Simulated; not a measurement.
# Tl2Cl8Cs2, r2SCAN: a self-consistent calculation at fixed positions

Program: an electronic-structure code (development build), plane waves with its own PAW datasets. The cell is a known structure type with other elements put in, at an estimated volume, with no exact symmetry. It was generated, and needn't be a real material.

## Input

Lengths are in Å, energies in eV and positions fractional. Keys for the starting density, mixing and convergence are left out.

```yaml
crystal:
  lattice:
    - [0.08867987, 6.98305635, 0.20682743]
    - [6.67680819, 0.08867987, 0.06462511]
    - [3.3108847, 3.30588791, -7.83342642]
  atoms:
    - { symbol: Tl, position: [0.394398, 0.130071, 0.742005] }
    - { symbol: Tl, position: [0.633151, 0.889672, 0.247724] }
    - { symbol: Cl, position: [0.718405, 0.365855, 0.585288] }
    - { symbol: Cl, position: [0.867944, 0.712481, 0.069396] }
    - { symbol: Cl, position: [0.205874, 0.05177, 0.578774] }
    - { symbol: Cl, position: [0.546552, 0.22419, 0.070493] }
    - { symbol: Cl, position: [0.309699, 0.6414, 0.419557] }
    - { symbol: Cl, position: [0.111046, 0.284084, 0.922825] }
    - { symbol: Cl, position: [0.808907, 0.929292, 0.404702] }
    - { symbol: Cl, position: [0.442288, 0.773359, 0.939385] }
    - { symbol: Cs, position: [0.858406, 0.627531, 0.747624] }
    - { symbol: Cs, position: [0.152848, 0.38814, 0.238006] }
kpoints:
  mp_grid: { grid: [3, 3, 3], shift: [0.0, 0.0, 0.0] }
magnetization:
  spin_polarized: false
scf:
  occupations: { method: fermi_dirac }
  lower_state_search: "off"
hamiltonian:
  pseudopotentials: { kind: paw }
  xc: r2scan
basis:
  ecutwfc: 500
```

## Result

- Free energy: -42972.5480 eV per cell, -3581.0457 eV per atom (its zero depends on the PAW datasets)
- Energy extrapolated to zero smearing: -42972.5480 eV per cell
- Valence electrons: 100
- k-points at the start of the run: 14
- Spin: not polarised

Electrons near each atom are the smooth valence density's integral over a sphere (radii in Å: Tl 1.40, Cl 1.28, Cs 1.40). The spheres may overlap, only waves up to 11 Å⁻¹ are summed, and the values aren't ionic charges.

| Atom | Electrons |
|---|---|
| Tl 1 | 11.17 |
| Tl 2 | 11.34 |
| Cl 3 | 6.21 |
| Cl 4 | 6.22 |
| Cl 5 | 6.20 |
| Cl 6 | 6.24 |
| Cl 7 | 6.21 |
| Cl 8 | 6.19 |
| Cl 9 | 6.30 |
| Cl 10 | 6.21 |
| Cs 11 | 6.74 |
| Cs 12 | 6.74 |

Long-wave Fourier components of the smooth valence density, as its integral over the cell times exp(-iG·r), in electrons:

| h k l | d, Å | Re | Im |
|---|---|---|---|
| 0 0 1 | 7.958 | 1.28 | -0.48 |
| 1 0 0 | 6.527 | -9.94 | 1.33 |
| 1 0 1 | 6.254 | 6.97 | 0.47 |
| 0 1 0 | 6.194 | 8.33 | 0.38 |
| 0 1 1 | 6.117 | 8.97 | -1.41 |
| 1 1 1 | 4.883 | 2.21 | 0.67 |
| 1 -1 0 | 4.762 | 1.56 | -0.12 |
| 1 0 -1 | 4.345 | -10.7 | 0.48 |
| 1 1 0 | 4.265 | -25.8 | 1.87 |
| 0 1 -1 | 4.189 | -14.8 | 0.76 |
| 1 -1 -1 | 4.136 | -28.2 | 2.92 |
| 0 1 2 | 4.118 | -15.1 | 1.59 |
| 1 0 2 | 4.109 | 11.6 | -0.63 |
| 1 1 2 | 4.066 | 26.6 | -2.82 |

This state isn't known to be the ground state.
